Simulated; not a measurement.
# MgH2, HSE06: a self-consistent calculation at fixed positions

Program: an electronic-structure code (development build), plane waves with its own PAW datasets. The cell is a known structure type with other elements put in, then strained and with its atoms displaced. It was generated, and needn't be a real material.

## Input

Lengths are in Å, energies in eV and positions fractional. Keys for the starting density, mixing and convergence are left out.

```yaml
crystal:
  lattice:
    - [0.021555, 2.302961, 2.328299]
    - [2.336428, 0.008774, 2.34108]
    - [2.364283, 2.343597, -0.019081]
  atoms:
    - { symbol: Mg, position: [0.025527, 0.969776, 0.004875] }
    - { symbol: H, position: [0.256138, 0.261952, 0.231505] }
    - { symbol: H, position: [0.774151, 0.787204, 0.729944] }
kpoints:
  mp_grid: { grid: [4, 4, 4], shift: [0, 0, 0] }
magnetization:
  spin_polarized: false
scf:
  occupations: { method: fermi_dirac, width: 0.0111 }
hamiltonian:
  pseudopotentials: { kind: paw }
  xc: hse06
basis:
  ecutwfc: 420
```

## Result

The hybrid ran on the mesh above. Its free energy and density were then corrected to a 7×7×7 mesh, by adding the change that a PBE run showed between the two meshes.

- Free energy: -1956.1210 eV per cell, -652.0403 eV per atom (its zero depends on the PAW datasets)
- Valence electrons: 12
- k-points at the start of the run: 36
- Spin: not polarised

Electrons near each atom are the smooth valence density's integral over a sphere (radii in Å: Mg 1.40, H 0.66). The spheres may overlap, only waves up to 11 Å⁻¹ are summed, and the values aren't ionic charges.

| Atom | Electrons |
|---|---|
| Mg 1 | 9.09 |
| H 2 | 0.71 |
| H 3 | 0.71 |

Long-wave Fourier components of the smooth valence density, as its integral over the cell times exp(-iG·r), in electrons:

| h k l | d, Å | Re | Im |
|---|---|---|---|
| 0 0 1 | 2.729 | 6.80 | -0.21 |
| 1 1 1 | 2.700 | 6.57 | 0.02 |
| 0 1 0 | 2.686 | 6.73 | 1.26 |
| 1 0 0 | 2.666 | 6.71 | -1.08 |
| 1 1 0 | 2.344 | 5.05 | 0.53 |
| 0 1 1 | 2.339 | 4.91 | 1.06 |
| 1 0 1 | 2.318 | 4.86 | -1.24 |
| 1 1 2 | 1.664 | 5.77 | -0.17 |
| 0 1 -1 | 1.660 | 5.62 | 0.91 |
| 1 0 -1 | 1.658 | 5.70 | -0.81 |
| 1 2 1 | 1.654 | 5.61 | 0.75 |
| 2 1 1 | 1.637 | 5.59 | -0.95 |
| 1 -1 0 | 1.629 | 5.36 | -1.67 |
| 1 1 -1 | 1.421 | 4.38 | 0.24 |

This state isn't known to be the ground state.
